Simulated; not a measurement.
# Ba4Ca2Be4, a composed functional: a self-consistent calculation at fixed positions

Program: an electronic-structure code (development build), plane waves with its own PAW datasets. The cell is a known structure type with other elements put in, at an estimated volume, with no exact symmetry. It was generated, and needn't be a real material.

## Input

Lengths are in Å, energies in eV and positions fractional. Keys for the starting density, mixing and convergence are left out.

```yaml
crystal:
  lattice:
    - [4.68300563, -0.03624364, 0.00664966]
    - [-0.03624364, 4.73764569, 0.05360896]
    - [0.01640844, 0.13228875, 11.52876921]
  atoms:
    - { symbol: Ba, position: [0.246557, 0.252819, 0.35684] }
    - { symbol: Ba, position: [0.74586, 0.756328, 0.629115] }
    - { symbol: Ca, position: [0.218347, 0.261277, 0.756702] }
    - { symbol: Ca, position: [0.73869, 0.729714, 0.264363] }
    - { symbol: Be, position: [0.244577, 0.253795, 0.105517] }
    - { symbol: Be, position: [0.748854, 0.720333, 0.914698] }
    - { symbol: Ba, position: [0.756831, 0.251334, 0.005475] }
    - { symbol: Ba, position: [0.267482, 0.734313, 0.001824] }
    - { symbol: Be, position: [0.703518, 0.263255, 0.508944] }
    - { symbol: Be, position: [0.203338, 0.722961, 0.502432] }
kpoints:
  mp_grid: { grid: [4, 4, 2], shift: [0.5, 0.5, 0.5] }
magnetization:
  spin_polarized: false
scf:
  occupations: { method: fermi_dirac }
  lower_state_search: "off"
hamiltonian:
  pseudopotentials: { kind: paw }
  xc: { exchange: { rpbe: 0.9, pbe: 0.1 }, correlation: lda }
basis:
  ecutwfc: 420
```

## Result

- Free energy: -28146.8820 eV per cell, -2814.6882 eV per atom (its zero depends on the PAW datasets)
- Energy extrapolated to zero smearing: -28146.7440 eV per cell
- Valence electrons: 68
- k-points at the start of the run: 16
- Spin: not polarised

Electrons near each atom are the smooth valence density's integral over a sphere (radii in Å: Ba 1.40, Ca 1.40, Be 1.31). The spheres may overlap, only waves up to 11 Å⁻¹ are summed, and the values aren't ionic charges.

| Atom | Electrons |
|---|---|
| Ba 1 | 7.56 |
| Ba 2 | 7.58 |
| Ca 3 | 8.40 |
| Ca 4 | 8.42 |
| Be 5 | 1.97 |
| Be 6 | 2.04 |
| Ba 7 | 7.74 |
| Ba 8 | 7.74 |
| Be 9 | 1.61 |
| Be 10 | 1.62 |

Long-wave Fourier components of the smooth valence density, as its integral over the cell times exp(-iG·r), in electrons:

| h k l | d, Å | Re | Im |
|---|---|---|---|
| 0 0 1 | 11.527 | 5.24 | -1.00 |
| 0 0 2 | 5.763 | 0.56 | 0.93 |
| 0 1 0 | 4.736 | -2.68 | -0.10 |
| 1 0 0 | 4.683 | 0.53 | 0.17 |
| 0 1 1 | 4.416 | 3.41 | -0.74 |
| 0 1 -1 | 4.346 | -4.59 | -1.78 |
| 1 0 1 | 4.343 | 3.85 | 0.42 |
| 1 0 -1 | 4.334 | -4.33 | -2.80 |
| 0 0 3 | 3.842 | 16.7 | 0.48 |
| 0 1 2 | 3.701 | 7.07 | 0.58 |
| 1 0 2 | 3.640 | 5.87 | 1.28 |
| 1 0 -2 | 3.629 | -8.10 | 0.73 |
| 0 1 -2 | 3.619 | -5.94 | 1.66 |
| 1 -1 0 | 3.356 | 12.2 | 2.20 |

This state isn't known to be the ground state.
